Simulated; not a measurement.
# Sb2Nb6, r2SCAN: a self-consistent calculation at fixed positions

Program: an electronic-structure code (development build), plane waves with its own PAW datasets. The cell matches entry 1538075 of the Crystallography Open Database, at 0.994 times its volume per atom.

## Input

Lengths are in Å, energies in eV and positions fractional. Keys for the starting density, mixing and convergence are left out.

```yaml
crystal:
  lattice:
    - [5.25415458, 0.0, 0.0]
    - [0.0, 5.25415458, 0.0]
    - [0.0, 0.0, 5.25415458]
  atoms:
    - { symbol: Sb, position: [0.0, 0.0, 0.0] }
    - { symbol: Sb, position: [0.5, 0.5, 0.5] }
    - { symbol: Nb, position: [0.25, 0.0, 0.5] }
    - { symbol: Nb, position: [0.5, 0.75, 0.0] }
    - { symbol: Nb, position: [0.75, 0.0, 0.5] }
    - { symbol: Nb, position: [0.5, 0.25, 0.0] }
    - { symbol: Nb, position: [0.0, 0.5, 0.75] }
    - { symbol: Nb, position: [0.0, 0.5, 0.25] }
kpoints:
  mp_grid: { grid: [4, 4, 4], shift: [0.0, 0.0, 0.0] }
magnetization:
  spin_polarized: false
scf:
  occupations: { method: fermi_dirac }
  lower_state_search: "off"
hamiltonian:
  pseudopotentials: { kind: paw }
  xc: r2scan
basis:
  ecutwfc: 500
```

## Result

- Free energy: -40382.9698 eV per cell, -5047.8712 eV per atom (its zero depends on the PAW datasets)
- Energy extrapolated to zero smearing: -40382.9140 eV per cell
- Valence electrons: 108
- k-points at the start of the run: 10
- Spin: not polarised

Electrons near each atom are the smooth valence density's integral over a sphere (radii in Å: Sb 1.40, Nb 1.40). The spheres may overlap, only waves up to 11 Å⁻¹ are summed, and the values aren't ionic charges.

| Atom | Electrons |
|---|---|
| Sb 1 | 13.44 |
| Sb 2 | 13.44 |
| Nb 3 | 11.49 |
| Nb 4 | 11.49 |
| Nb 5 | 11.49 |
| Nb 6 | 11.49 |
| Nb 7 | 11.49 |
| Nb 8 | 11.49 |

Long-wave Fourier components of the smooth valence density, as its integral over the cell times exp(-iG·r), in electrons:

| h k l | d, Å | Re | Im |
|---|---|---|---|
| 0 1 1 | 3.715 | 3.95 | 0.00 |
| 0 1 -1 | 3.715 | 3.95 | 0.00 |
| 1 0 1 | 3.715 | 3.95 | 0.00 |
| 1 0 -1 | 3.715 | 3.95 | 0.00 |
| 1 1 0 | 3.715 | 3.95 | 0.00 |
| 1 -1 0 | 3.715 | 3.95 | 0.00 |
| 0 0 2 | 2.627 | 27.4 | 0.00 |
| 0 2 0 | 2.627 | 27.4 | 0.00 |
| 2 0 0 | 2.627 | 27.4 | 0.00 |
| 0 1 2 | 2.350 | 19.4 | 0.00 |
| 0 1 -2 | 2.350 | 19.4 | 0.00 |
| 0 2 1 | 2.350 | -19.4 | 0.00 |
| 0 2 -1 | 2.350 | -19.4 | 0.00 |
| 1 0 2 | 2.350 | -19.4 | 0.00 |

This state isn't known to be the ground state.
